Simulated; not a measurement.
# Na4BiP2, r2SCAN: a self-consistent calculation at fixed positions

Program: an electronic-structure code (development build), plane waves with its own PAW datasets. The cell is a known structure type with other elements put in, at an estimated volume. It was generated, and needn't be a real material.

## Input

Lengths are in Å, energies in eV and positions fractional. Keys for the starting density, mixing and convergence are left out.

```yaml
crystal:
  lattice:
    - [5.086921, 0.0, 0.0]
    - [-2.54346, 4.405407, 0.0]
    - [0.0, -2.936935, 8.616002]
  atoms:
    - { symbol: Na, position: [0.2075, 0.415, 0.6225] }
    - { symbol: Na, position: [0.7925, 0.585, 0.3775] }
    - { symbol: Bi, position: [0.0, 0.0, 0.0] }
    - { symbol: P, position: [0.0933, 0.1866, 0.2799] }
    - { symbol: P, position: [0.9067, 0.8134, 0.7201] }
    - { symbol: Na, position: [0.4019, 0.8038, 0.2057] }
    - { symbol: Na, position: [0.5981, 0.1962, 0.7943] }
kpoints:
  mp_grid: { grid: [4, 4, 2], shift: [0.0, 0.5, 0.0] }
magnetization:
  spin_polarized: false
scf:
  occupations: { method: fermi_dirac, width: 0.0156 }
  lower_state_search: "off"
hamiltonian:
  pseudopotentials: { kind: paw }
  xc: r2scan
basis:
  ecutwfc: 500
```

## Result

- Free energy: -19884.6393 eV per cell, -2840.6628 eV per atom (its zero depends on the PAW datasets)
- Energy extrapolated to zero smearing: -19884.6378 eV per cell
- Valence electrons: 61
- k-points at the start of the run: 12
- Spin: not polarised

Electrons near each atom are the smooth valence density's integral over a sphere (radii in Å: Na 1.40, Bi 1.40, P 1.39). The spheres may overlap, only waves up to 11 Å⁻¹ are summed, and the values aren't ionic charges.

| Atom | Electrons |
|---|---|
| Na 1 | 8.25 |
| Na 2 | 8.25 |
| Bi 3 | 13.02 |
| P 4 | 4.45 |
| P 5 | 4.45 |
| Na 6 | 8.24 |
| Na 7 | 8.24 |

Long-wave Fourier components of the smooth valence density, as its integral over the cell times exp(-iG·r), in electrons:

| h k l | d, Å | Re | Im |
|---|---|---|---|
| 0 0 1 | 8.616 | 4.44 | 0.00 |
| 1 -1 0 | 4.343 | 7.80 | 0.00 |
| 0 1 -1 | 4.343 | 7.78 | 0.00 |
| 1 0 0 | 4.343 | 7.80 | 0.00 |
| 0 0 2 | 4.308 | -7.46 | 0.00 |
| 0 1 0 | 4.170 | 4.95 | 0.00 |
| 1 0 -1 | 4.170 | 4.96 | 0.00 |
| 1 -1 1 | 4.170 | 4.96 | 0.00 |
| 0 1 -2 | 3.640 | 1.53 | 0.00 |
| 1 0 1 | 3.640 | 1.54 | 0.00 |
| 1 -1 -1 | 3.640 | 1.54 | 0.00 |
| 1 0 -2 | 3.353 | 31.7 | 0.00 |
| 1 -1 2 | 3.353 | 31.7 | 0.00 |
| 0 1 1 | 3.353 | 31.7 | 0.00 |

This state isn't known to be the ground state.
